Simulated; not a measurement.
# DyV2O8K3, a composed functional: a self-consistent calculation at fixed positions

Program: an electronic-structure code (development build), plane waves with its own PAW datasets. The cell is strained, with displaced atoms. It was generated, and needn't be a real material.

## Input

Lengths are in Å, energies in eV and positions fractional. Keys for the starting density, mixing and convergence are left out.

```yaml
crystal:
  lattice:
    - [6.0692631, 0.05702817, 0.01622257]
    - [-2.98524367, 5.14299988, -0.05707613]
    - [0.02090412, -0.07285607, 7.85369664]
  atoms:
    - { symbol: Dy, position: [0.00113223, 0.00647579, 0.50434384] }
    - { symbol: V, position: [0.66468862, 0.33133671, 0.74715492] }
    - { symbol: V, position: [0.34436061, 0.67211456, 0.25164115] }
    - { symbol: O, position: [0.66369749, 0.33042342, 0.96217557] }
    - { symbol: O, position: [0.33623732, 0.66587624, 0.04375524] }
    - { symbol: O, position: [0.3456842, 0.1755362, 0.67549724] }
    - { symbol: O, position: [0.81964411, 0.17046401, 0.67480974] }
    - { symbol: O, position: [0.82508926, 0.64620547, 0.67676285] }
    - { symbol: O, position: [0.17430321, 0.34692361, 0.31971613] }
    - { symbol: O, position: [0.17302521, 0.82810975, 0.32068817] }
    - { symbol: O, position: [0.65651724, 0.83032942, 0.32309053] }
    - { symbol: K, position: [0.66292844, 0.32817982, 0.28823146] }
    - { symbol: K, position: [0.3285589, 0.6714508, 0.70757029] }
    - { symbol: K, position: [0.99847071, 0.99628543, 0.00041231] }
kpoints:
  mp_grid: { grid: [4, 4, 3], shift: [0.0, 0.5, 0.0] }
magnetization:
  spin_polarized: false
scf:
  occupations: { method: fermi_dirac, width: 0.0131 }
  lower_state_search: standard
hamiltonian:
  pseudopotentials: { kind: paw }
  xc: { exchange: r2scan, correlation: pbe }
basis:
  ecutwfc: 500
```

## Result

- Free energy: -25639.0019 eV per cell, -1831.3573 eV per atom (its zero depends on the PAW datasets)
- Energy extrapolated to zero smearing: -25638.9883 eV per cell
- Valence electrons: 121
- k-points at the start of the run: 24
- Spin: not polarised

Electrons near each atom are the smooth valence density's integral over a sphere (radii in Å: Dy 1.40, V 1.40, O 0.95, K 1.40). The spheres may overlap, only waves up to 11 Å⁻¹ are summed, and the values aren't ionic charges.

| Atom | Electrons |
|---|---|
| Dy 1 | 17.80 |
| V 2 | 14.57 |
| V 3 | 14.61 |
| O 4 | 5.70 |
| O 5 | 5.76 |
| O 6 | 5.74 |
| O 7 | 5.78 |
| O 8 | 5.75 |
| O 9 | 5.73 |
| O 10 | 5.73 |
| O 11 | 5.76 |
| K 12 | 7.84 |
| K 13 | 7.84 |
| K 14 | 7.79 |

Long-wave Fourier components of the smooth valence density, as its integral over the cell times exp(-iG·r), in electrons:

| h k l | d, Å | Re | Im |
|---|---|---|---|
| 0 0 1 | 7.853 | -18.7 | 0.00 |
| 1 0 0 | 5.278 | 3.11 | 0.23 |
| 1 -1 0 | 5.191 | 4.01 | 0.31 |
| 0 1 0 | 5.170 | 4.96 | -0.70 |
| 1 0 -1 | 4.390 | 3.53 | -0.85 |
| 1 0 1 | 4.371 | -31.6 | 1.07 |
| 1 -1 1 | 4.359 | 4.68 | -0.83 |
| 0 1 -1 | 4.356 | -32.0 | 0.70 |
| 1 -1 -1 | 4.302 | -32.0 | -0.25 |
| 0 1 1 | 4.281 | 3.84 | 0.79 |
| 0 0 2 | 3.926 | -19.0 | -1.95 |
| 1 0 -2 | 3.157 | 26.5 | 0.49 |
| 0 1 -2 | 3.156 | 23.8 | -0.41 |
| 1 -1 2 | 3.153 | 26.0 | 0.25 |

This state isn't known to be the ground state.
